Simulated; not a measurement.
# Am2O2I2, PBEsol +U: a self-consistent calculation at fixed positions

Program: an electronic-structure code (development build), plane waves with its own PAW datasets. The cell is a known structure type with other elements put in, at an estimated volume. It was generated, and needn't be a real material.

## Input

Lengths are in Å, energies in eV and positions fractional. Keys for the starting density, mixing and convergence are left out.

```yaml
crystal:
  lattice:
    - [4.066901, 0.0, 0.0]
    - [0.0, 4.066901, 0.0]
    - [0.0, 0.0, 9.119174]
  atoms:
    - { symbol: Am, position: [0.0, 0.5, 0.131], spin: 6.0 }
    - { symbol: Am, position: [0.5, 0.0, 0.869], spin: -6.0 }
    - { symbol: O, position: [0.0, 0.0, 0.0] }
    - { symbol: O, position: [0.5, 0.5, 0.0] }
    - { symbol: I, position: [0.0, 0.5, 0.672] }
    - { symbol: I, position: [0.5, 0.0, 0.328] }
kpoints:
  mp_grid: { grid: [5, 5, 2], shift: [0.5, 0.5, 0.5] }
magnetization:
  spin_polarized: true
scf:
  occupations: { method: fermi_dirac }
hamiltonian:
  pseudopotentials: { kind: paw }
  xc: pbesol
  hubbard:
    projectors: all-electron-ortho-atomic
    sites: [{ species: Am, l: f, u_eff: 6.08 }]
    double_counting: amf
basis:
  ecutwfc: 420
```

## Result

- Free energy: -46845.1149 eV per cell, -7807.5192 eV per atom (its zero depends on the PAW datasets)
- Energy extrapolated to zero smearing: -46845.1149 eV per cell
- Valence electrons: 80
- k-points at the start of the run: 25 (the crystal's symmetry wasn't imposed)
- Spin: collinear, with every site's spin moment under 0.01 μB

Electrons near each atom are the smooth valence density's integral over a sphere (radii in Å: Am 1.40, O 0.95, I 1.40). The spheres may overlap, only waves up to 11 Å⁻¹ are summed, and the values aren't ionic charges.

| Atom | Electrons |
|---|---|
| Am 1 | 14.27 |
| Am 2 | 14.27 |
| O 3 | 5.69 |
| O 4 | 5.69 |
| I 5 | 15.12 |
| I 6 | 15.12 |

Long-wave Fourier components of the smooth valence density, as the integral over the cell of the density times exp(-iG·r), in electrons:

| h k l | d, Å | Re | Im |
|---|---|---|---|
| 0 0 1 | 9.119 | 17.7 | 0.00 |
| 0 0 2 | 4.560 | -5.75 | 0.00 |
| 0 1 1 | 3.714 | 0.00 | -5.70 |
| 0 1 -1 | 3.714 | 0.00 | 5.70 |
| 1 0 1 | 3.714 | 0.00 | 5.70 |
| 1 0 -1 | 3.714 | 0.00 | -5.70 |
| 0 0 3 | 3.040 | 15.7 | 0.00 |
| 0 1 2 | 3.035 | 0.00 | 34.3 |
| 0 1 -2 | 3.035 | 0.00 | -34.3 |
| 1 0 2 | 3.035 | 0.00 | -34.3 |
| 1 0 -2 | 3.035 | 0.00 | 34.3 |
| 1 1 0 | 2.876 | -27.0 | 0.00 |
| 1 -1 0 | 2.876 | -27.0 | 0.00 |
| 1 1 1 | 2.743 | 6.75 | 0.00 |

A later search on this cell and these settings reached a lower state, so the state above isn't the ground state. An open f shell has many self-consistent states, and a run often ends in a higher one.
